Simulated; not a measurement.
# Ni5Pr2B4, LDA: a self-consistent calculation at fixed positions

Program: an electronic-structure code (development build), plane waves with its own PAW datasets. The cell is a known structure type with other elements put in, then strained and with its atoms displaced. It was generated, and needn't be a real material.

## Input

Lengths are in Å, energies in eV and positions fractional. Keys for the starting density, mixing and convergence are left out.

```yaml
crystal:
  lattice:
    - [0.063231, 5.094058, -0.027238]
    - [4.776365, -2.486347, 0.028475]
    - [0.94399, 2.588117, -5.510074]
  atoms:
    - { symbol: Ni, position: [0.490771, 0.49457, 0.498891] }
    - { symbol: Pr, position: [0.082957, 0.798707, 0.650121] }
    - { symbol: Pr, position: [0.919014, 0.201312, 0.358885] }
    - { symbol: Ni, position: [0.458718, 0.278644, 0.873924] }
    - { symbol: Ni, position: [0.036482, 0.719981, 0.134647] }
    - { symbol: Ni, position: [0.542033, 0.710686, 0.132365] }
    - { symbol: Ni, position: [0.954571, 0.263068, 0.868119] }
    - { symbol: B, position: [0.46382, 0.056126, 0.144111] }
    - { symbol: B, position: [0.549674, 0.956615, 0.875009] }
    - { symbol: B, position: [0.382297, 0.601366, 0.842195] }
    - { symbol: B, position: [0.613213, 0.392289, 0.177096] }
kpoints:
  mp_grid: { grid: [5, 4, 4], shift: [0.0, 0.0, 0.5] }
magnetization:
  spin_polarized: false
scf:
  occupations: { method: fermi_dirac }
  lower_state_search: "off"
hamiltonian:
  pseudopotentials: { kind: paw }
  xc: lda
basis:
  ecutwfc: 420
```

## Result

- Free energy: -42974.5317 eV per cell, -3906.7756 eV per atom (its zero depends on the PAW datasets)
- Energy extrapolated to zero smearing: -42974.0911 eV per cell
- Valence electrons: 128
- k-points at the start of the run: 40
- Spin: not polarised

Electrons near each atom are the smooth valence density's integral over a sphere (radii in Å: Ni 1.38, Pr 1.40, B 1.15). The spheres may overlap, only waves up to 11 Å⁻¹ are summed, and the values aren't ionic charges.

| Atom | Electrons |
|---|---|
| Ni 1 | 18.10 |
| Pr 2 | 10.49 |
| Pr 3 | 10.50 |
| Ni 4 | 18.27 |
| Ni 5 | 18.17 |
| Ni 6 | 18.29 |
| Ni 7 | 18.24 |
| B 8 | 3.41 |
| B 9 | 3.45 |
| B 10 | 3.13 |
| B 11 | 3.35 |

Long-wave Fourier components of the smooth valence density, as its integral over the cell times exp(-iG·r), in electrons:

| h k l | d, Å | Re | Im |
|---|---|---|---|
| 0 0 1 | 5.499 | 21.8 | -0.75 |
| 0 1 0 | 4.745 | -20.9 | -1.25 |
| 1 0 1 | 4.323 | 10.1 | 2.04 |
| 1 -1 0 | 4.219 | 11.8 | 0.18 |
| 1 0 0 | 4.067 | -8.27 | 0.06 |
| 1 -1 1 | 4.030 | -7.38 | -1.19 |
| 0 1 1 | 3.917 | 35.4 | 2.15 |
| 0 1 -1 | 3.337 | -23.0 | -2.11 |
| 1 0 2 | 2.978 | -20.2 | -1.19 |
| 1 -1 -1 | 2.924 | -15.5 | -0.32 |
| 0 0 2 | 2.749 | 4.69 | 0.62 |
| 1 -1 2 | 2.741 | 0.72 | 0.75 |
| 1 0 -1 | 2.737 | 0.41 | 0.68 |
| 1 1 1 | 2.729 | -21.3 | 0.56 |

This state isn't known to be the ground state.
